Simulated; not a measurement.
# CoSiNi2S4, PBE +U: a self-consistent calculation at fixed positions

Program: an electronic-structure code (development build), plane waves with its own PAW datasets. The cell is a known structure type with other elements put in, at an estimated volume. It was generated, and needn't be a real material.

## Input

Lengths are in Å, energies in eV and positions fractional. Keys for the starting density, mixing and convergence are left out.

```yaml
crystal:
  lattice:
    - [0.0, 5.26006325, 0.0]
    - [5.26006325, 0.0, 0.0]
    - [2.63003112, 2.63003112, -5.153751]
  atoms:
    - { symbol: Co, position: [0.0, 0.0, 0.0] }
    - { symbol: Si, position: [0.5, 0.5, 0.0] }
    - { symbol: Ni, position: [0.75, 0.25, 0.5] }
    - { symbol: Ni, position: [0.25, 0.75, 0.5] }
    - { symbol: S, position: [0.3931, 0.3931, 0.7534] }
    - { symbol: S, position: [0.6069, 0.1465, 0.2466] }
    - { symbol: S, position: [0.8535, 0.8535, 0.7534] }
    - { symbol: S, position: [0.1465, 0.6069, 0.2466] }
kpoints:
  mp_grid: { grid: [4, 4, 4], shift: [0.0, 0.0, 0.5] }
magnetization:
  spin_polarized: true
scf:
  occupations: { method: fermi_dirac }
hamiltonian:
  pseudopotentials: { kind: paw }
  xc: pbe
  hubbard:
    projectors: all-electron-ortho-atomic
    sites: [{ species: Ni, l: d, u: 5.64, j: 0.84 }]
basis:
  ecutwfc: 420
```

## Result

- Free energy: -21049.2663 eV per cell, -2631.1583 eV per atom (its zero depends on the PAW datasets)
- Energy extrapolated to zero smearing: -21049.2400 eV per cell
- Valence electrons: 81
- k-points at the start of the run: 32 (the crystal's symmetry wasn't imposed)
- Spin: collinear
- Total spin moment of the cell: about 5.0 μB

Electrons near each atom are the smooth valence density's integral over a sphere (radii in Å: Co 1.39, Si 1.40, Ni 1.38, S 1.32). The spheres may overlap, only waves up to 11 Å⁻¹ are summed, and the values aren't ionic charges. The spin moments are the program's own, from other spheres that don't overlap.

| Atom | Electrons | Spin moment, μB |
|---|---|---|
| Co 1 | 16.35 | 2.18 |
| Si 2 | 4.14 | 0.01 |
| Ni 3 | 17.75 | 1.01 |
| Ni 4 | 17.75 | 1.01 |
| S 5 | 5.59 | 0.07 |
| S 6 | 5.59 | 0.07 |
| S 7 | 5.59 | 0.07 |
| S 8 | 5.59 | 0.07 |

Long-wave Fourier components of the smooth valence density, as its integral over the cell times exp(-iG·r), in electrons:

| h k l | d, Å | Re | Im |
|---|---|---|---|
| 0 0 1 | 5.154 | -14.4 | 0.00 |
| 0 1 0 | 4.685 | 10.9 | 0.00 |
| 1 0 0 | 4.685 | 11.0 | 0.02 |
| 0 1 1 | 4.685 | 11.0 | 0.00 |
| 1 0 1 | 4.685 | 11.0 | 0.02 |
| 1 -1 0 | 3.719 | -14.2 | 0.02 |
| 1 1 1 | 3.719 | -14.2 | 0.02 |
| 1 1 0 | 3.016 | 40.8 | 10.4 |
| 1 -1 1 | 3.016 | 40.8 | 10.4 |
| 1 -1 -1 | 3.016 | 40.8 | -10.5 |
| 1 1 2 | 3.016 | 40.8 | -10.5 |
| 0 1 -1 | 2.877 | 12.3 | 0.00 |
| 1 0 -1 | 2.877 | 12.2 | -0.07 |
| 0 1 2 | 2.877 | 12.3 | 0.00 |

This state isn't known to be the ground state.
